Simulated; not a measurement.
# Fe8As8, LDA: a self-consistent calculation at fixed positions

Program: an electronic-structure code (development build), plane waves with its own PAW datasets. The cell is strained, with displaced atoms. It was generated, and needn't be a real material.

## Input

Lengths are in Å, energies in eV and positions fractional. Keys for the starting density, mixing and convergence are left out.

```yaml
crystal:
  lattice:
    - [5.638989, -0.01919, 0.045779]
    - [0.007113, 6.207028, 3.376712]
    - [0.056739, 0.04562, 6.671879]
  atoms:
    - { symbol: Fe, position: [0.024813, 0.192057, 0.030817] }
    - { symbol: Fe, position: [0.004774, 0.194897, 0.533504] }
    - { symbol: Fe, position: [0.015692, 0.798692, 0.482457] }
    - { symbol: Fe, position: [0.999691, 0.814637, 0.971585] }
    - { symbol: Fe, position: [0.4925, 0.315167, 0.47566] }
    - { symbol: Fe, position: [0.50814, 0.2949, 0.986027] }
    - { symbol: Fe, position: [0.491736, 0.685704, 0.023855] }
    - { symbol: Fe, position: [0.501869, 0.689286, 0.529973] }
    - { symbol: As, position: [0.201382, 0.577113, 0.329675] }
    - { symbol: As, position: [0.205036, 0.578214, 0.829527] }
    - { symbol: As, position: [0.80297, 0.424963, 0.164809] }
    - { symbol: As, position: [0.795877, 0.40721, 0.66976] }
    - { symbol: As, position: [0.713066, 0.923859, 0.163116] }
    - { symbol: As, position: [0.709167, 0.933015, 0.651714] }
    - { symbol: As, position: [0.290295, 0.069687, 0.350213] }
    - { symbol: As, position: [0.290485, 0.075732, 0.843119] }
kpoints:
  mp_grid: { grid: [3, 3, 3], shift: [0.5, 0.0, 0.0] }
magnetization:
  spin_polarized: false
scf:
  occupations: { method: cold, width: 0.0549 }
  lower_state_search: "off"
hamiltonian:
  pseudopotentials: { kind: paw }
  xc: lda
basis:
  ecutwfc: 420
```

## Result

- Free energy: -73551.2974 eV per cell, -4596.9561 eV per atom (its zero depends on the PAW datasets)
- Energy extrapolated to zero smearing: -73551.2968 eV per cell
- Valence electrons: 248
- k-points at the start of the run: 14
- Spin: not polarised

Electrons near each atom are the smooth valence density's integral over a sphere (radii in Å: Fe 1.40, As 1.40). The spheres may overlap, only waves up to 11 Å⁻¹ are summed, and the values aren't ionic charges.

| Atom | Electrons |
|---|---|
| Fe 1 | 15.98 |
| Fe 2 | 16.04 |
| Fe 3 | 16.00 |
| Fe 4 | 15.97 |
| Fe 5 | 15.93 |
| Fe 6 | 15.88 |
| Fe 7 | 15.86 |
| Fe 8 | 15.87 |
| As 9 | 14.34 |
| As 10 | 14.33 |
| As 11 | 14.24 |
| As 12 | 14.28 |
| As 13 | 14.25 |
| As 14 | 14.25 |
| As 15 | 14.35 |
| As 16 | 14.38 |

Long-wave Fourier components of the smooth valence density, as its integral over the cell times exp(-iG·r), in electrons:

| h k l | d, Å | Re | Im |
|---|---|---|---|
| 0 1 0 | 6.184 | 0.65 | -1.56 |
| 0 1 1 | 5.905 | 1.33 | 0.48 |
| 0 0 1 | 5.838 | -0.81 | 0.86 |
| 1 0 0 | 5.638 | 2.50 | -4.68 |
| 1 -1 0 | 4.181 | 13.3 | -0.49 |
| 1 1 0 | 4.152 | 16.0 | -0.10 |
| 1 1 1 | 4.101 | -0.30 | 1.69 |
| 1 0 1 | 4.093 | 0.10 | 0.82 |
| 1 -1 -1 | 4.055 | 2.31 | -0.52 |
| 1 0 -1 | 4.020 | 0.48 | -0.58 |
| 0 2 1 | 3.528 | 0.63 | -4.16 |
| 0 1 -1 | 3.486 | 0.38 | -1.92 |
| 0 1 2 | 3.335 | 1.48 | 0.03 |
| 0 2 0 | 3.092 | -22.9 | -1.26 |

This state isn't known to be the ground state.
